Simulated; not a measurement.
# LaFeGe3, a composed functional: a self-consistent calculation at fixed positions

Program: an electronic-structure code (development build), plane waves with its own PAW datasets. The cell is a slab in vacuum. It was generated, and needn't be a real material.

## Input

Lengths are in Å, energies in eV and positions fractional. Keys for the starting density, mixing and convergence are left out.

```yaml
crystal:
  lattice:
    - [5.849227, 0.0, 0.0]
    - [0.304167, -6.129514, 0.0]
    - [0.0, 0.0, 18.12891576]
  atoms:
    - { symbol: La, position: [0.892256, 0.798915, 0.48676984] }
    - { symbol: Fe, position: [0.134251, 0.304954, 0.53113578] }
    - { symbol: Ge, position: [0.802788, 0.300933, 0.46886422] }
    - { symbol: Ge, position: [0.400714, 0.553734, 0.4865929] }
    - { symbol: Ge, position: [0.403147, 0.045088, 0.49035042] }
kpoints:
  mp_grid: { grid: [3, 3, 1], shift: [0.5, 0.0, 0.0] }
magnetization:
  spin_polarized: false
scf:
  occupations: { method: methfessel_paxton, width: 0.0179 }
  lower_state_search: "off"
hamiltonian:
  pseudopotentials: { kind: paw }
  xc: { exchange: r2scan, correlation: pbe }
efield:
  axis: 3
  dipole_correction: true
  amplitude: -0.23
basis:
  ecutwfc: 500
```

## Result

- Free energy: -23651.7173 eV per cell, -4730.3435 eV per atom (its zero depends on the PAW datasets)
- Energy extrapolated to zero smearing: -23651.7172 eV per cell
- Valence electrons: 69
- k-points at the start of the run: 5
- Spin: not polarised

Electrons near each atom are the smooth valence density's integral over a sphere (radii in Å: La 1.40, Fe 1.40, Ge 1.40). The spheres may overlap, only waves up to 11 Å⁻¹ are summed, and the values aren't ionic charges.

| Atom | Electrons |
|---|---|
| La 1 | 8.12 |
| Fe 2 | 15.64 |
| Ge 3 | 12.90 |
| Ge 4 | 12.77 |
| Ge 5 | 12.79 |

Long-wave Fourier components of the smooth valence density, as its integral over the cell times exp(-iG·r), in electrons:

| h k l | d, Å | Re | Im |
|---|---|---|---|
| 0 0 1 | 18.129 | -67.3 | -2.43 |
| 0 0 2 | 9.065 | 62.4 | 4.59 |
| 0 1 0 | 6.130 | -6.31 | -17.5 |
| 0 0 3 | 6.043 | -55.2 | -6.28 |
| 1 0 0 | 5.842 | -0.67 | -8.61 |
| 0 1 1 | 5.807 | 7.13 | 16.9 |
| 0 1 -1 | 5.807 | 5.06 | 17.1 |
| 1 0 1 | 5.561 | 4.61 | 10.6 |
| 1 0 -1 | 5.561 | -2.78 | 6.56 |
| 0 1 2 | 5.078 | -7.48 | -15.3 |
| 0 1 -2 | 5.078 | -3.49 | -15.7 |
| 1 0 2 | 4.910 | -8.59 | -12.4 |
| 1 0 -2 | 4.910 | 5.38 | -4.58 |
| 0 0 4 | 4.532 | 46.8 | 7.45 |

This state isn't known to be the ground state.
